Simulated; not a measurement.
# TeSnTb2Mn4, a composed functional: a self-consistent calculation at fixed positions

Program: an electronic-structure code (development build), plane waves with its own PAW datasets. The cell is a stack of two films. It was generated, and needn't be a real material.

## Input

Lengths are in Å, energies in eV and positions fractional. Keys for the starting density, mixing and convergence are left out.

```yaml
crystal:
  lattice:
    - [4.961739, -0.032525, -0.000336]
    - [-2.509037, 4.267897, 0.00923]
    - [-0.000619, 0.019321, 9.061819]
  atoms:
    - { symbol: Te, position: [0.806608, 0.729464, 0.22786] }
    - { symbol: Sn, position: [0.125084, 0.375425, 0.087639] }
    - { symbol: Tb, position: [0.729716, 0.903054, 0.691327] }
    - { symbol: Tb, position: [0.034881, 0.562175, 0.831956] }
    - { symbol: Mn, position: [0.202676, 0.882018, 0.482723] }
    - { symbol: Mn, position: [0.728822, 0.406818, 0.490065] }
    - { symbol: Mn, position: [0.374743, 0.259635, 0.746741] }
    - { symbol: Mn, position: [0.212388, 0.397825, 0.47422] }
kpoints:
  mp_grid: { grid: [4, 4, 2], shift: [0.5, 0.0, 0.0] }
magnetization:
  spin_polarized: false
scf:
  occupations: { method: gaussian, width: 0.2167 }
  lower_state_search: "off"
hamiltonian:
  pseudopotentials: { kind: paw }
  xc:
    exchange: { pbe: { weight: 1.0, kappa: 1.042, mu: 0.1279 } }
    correlation: { pbe: { weight: 1.0, beta: 0.0606 } }
basis:
  ecutwfc: 420
```

## Result

- Free energy: -47974.3771 eV per cell, -5996.7971 eV per atom (its zero depends on the PAW datasets)
- Energy extrapolated to zero smearing: -47973.7023 eV per cell
- Valence electrons: 128
- k-points at the start of the run: 16
- Spin: not polarised

Electrons near each atom are the smooth valence density's integral over a sphere (radii in Å: Te 1.40, Sn 1.40, Tb 1.40, Mn 1.40). The spheres may overlap, only waves up to 11 Å⁻¹ are summed, and the values aren't ionic charges.

| Atom | Electrons |
|---|---|
| Te 1 | 13.98 |
| Sn 2 | 12.18 |
| Tb 3 | 17.03 |
| Tb 4 | 17.09 |
| Mn 5 | 14.50 |
| Mn 6 | 14.56 |
| Mn 7 | 14.36 |
| Mn 8 | 14.40 |

Long-wave Fourier components of the smooth valence density, as its integral over the cell times exp(-iG·r), in electrons:

| h k l | d, Å | Re | Im |
|---|---|---|---|
| 0 0 1 | 9.062 | -27.5 | 20.1 |
| 0 0 2 | 4.531 | -1.50 | -2.54 |
| 1 -1 0 | 4.310 | 6.42 | -3.88 |
| 1 0 0 | 4.261 | 19.8 | -5.22 |
| 0 1 0 | 4.251 | -22.1 | 0.06 |
| 1 -1 -1 | 3.896 | -0.52 | 19.5 |
| 1 -1 1 | 3.889 | -3.83 | 6.17 |
| 1 0 1 | 3.859 | 12.0 | -6.26 |
| 0 1 1 | 3.855 | 0.93 | 6.07 |
| 1 0 -1 | 3.853 | 6.28 | 6.72 |
| 0 1 -1 | 3.842 | -12.6 | -3.69 |
| 1 -1 -2 | 3.126 | -34.2 | 15.6 |
| 1 -1 2 | 3.119 | -4.47 | -17.9 |
| 1 0 2 | 3.107 | 17.3 | -14.1 |

This state isn't known to be the ground state.
